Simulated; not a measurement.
# NaScO2, r2SCAN: a self-consistent calculation at fixed positions

Program: an electronic-structure code (development build), plane waves with its own PAW datasets. The cell matches entry 1537430 of the Crystallography Open Database, at 0.974 times its volume per atom.

## Input

Lengths are in Å, energies in eV and positions fractional. Keys for the starting density, mixing and convergence are left out.

```yaml
crystal:
  lattice:
    - [3.137814, 0.0, 0.0]
    - [-1.568907, 2.71743, 0.0]
    - [0.0, -1.811617, 5.375048]
  atoms:
    - { symbol: Na, position: [0.5, 0.0, 0.5] }
    - { symbol: Sc, position: [0.0, 0.0, 0.0] }
    - { symbol: O, position: [0.262, 0.524, 0.786] }
    - { symbol: O, position: [0.738, 0.476, 0.214] }
kpoints:
  mp_grid: { grid: [7, 7, 4], shift: [0.0, 0.0, 0.5] }
magnetization:
  spin_polarized: false
scf:
  occupations: { method: gaussian, width: 0.2377 }
  lower_state_search: "off"
hamiltonian:
  pseudopotentials: { kind: paw }
  xc: r2scan
basis:
  ecutwfc: 500
```

## Result

- Free energy: -4773.6104 eV per cell, -1193.4026 eV per atom (its zero depends on the PAW datasets)
- Energy extrapolated to zero smearing: -4773.6104 eV per cell
- Valence electrons: 32
- k-points at the start of the run: 56
- Spin: not polarised

Electrons near each atom are the smooth valence density's integral over a sphere (radii in Å: Na 1.40, Sc 1.40, O 0.95). The spheres may overlap, only waves up to 11 Å⁻¹ are summed, and the values aren't ionic charges.

| Atom | Electrons |
|---|---|
| Na 1 | 8.52 |
| Sc 2 | 9.97 |
| O 3 | 5.75 |
| O 4 | 5.75 |

Long-wave Fourier components of the smooth valence density, as its integral over the cell times exp(-iG·r), in electrons:

| h k l | d, Å | Re | Im |
|---|---|---|---|
| 0 0 1 | 5.375 | 3.39 | 0.00 |
| 0 0 2 | 2.688 | 4.48 | 0.00 |
| 0 1 -1 | 2.680 | -1.34 | 0.00 |
| 1 0 0 | 2.680 | -1.34 | 0.00 |
| 1 -1 0 | 2.680 | -1.34 | 0.00 |
| 0 1 0 | 2.575 | 3.64 | 0.00 |
| 1 0 -1 | 2.575 | 3.64 | 0.00 |
| 1 -1 1 | 2.575 | 3.64 | 0.00 |
| 0 1 -2 | 2.253 | 17.4 | 0.00 |
| 1 0 1 | 2.253 | 17.4 | 0.00 |
| 1 -1 -1 | 2.253 | 17.4 | 0.00 |
| 0 1 1 | 2.078 | -3.58 | 0.00 |
| 1 0 -2 | 2.078 | -3.58 | 0.00 |
| 1 -1 2 | 2.078 | -3.58 | 0.00 |

This state isn't known to be the ground state.
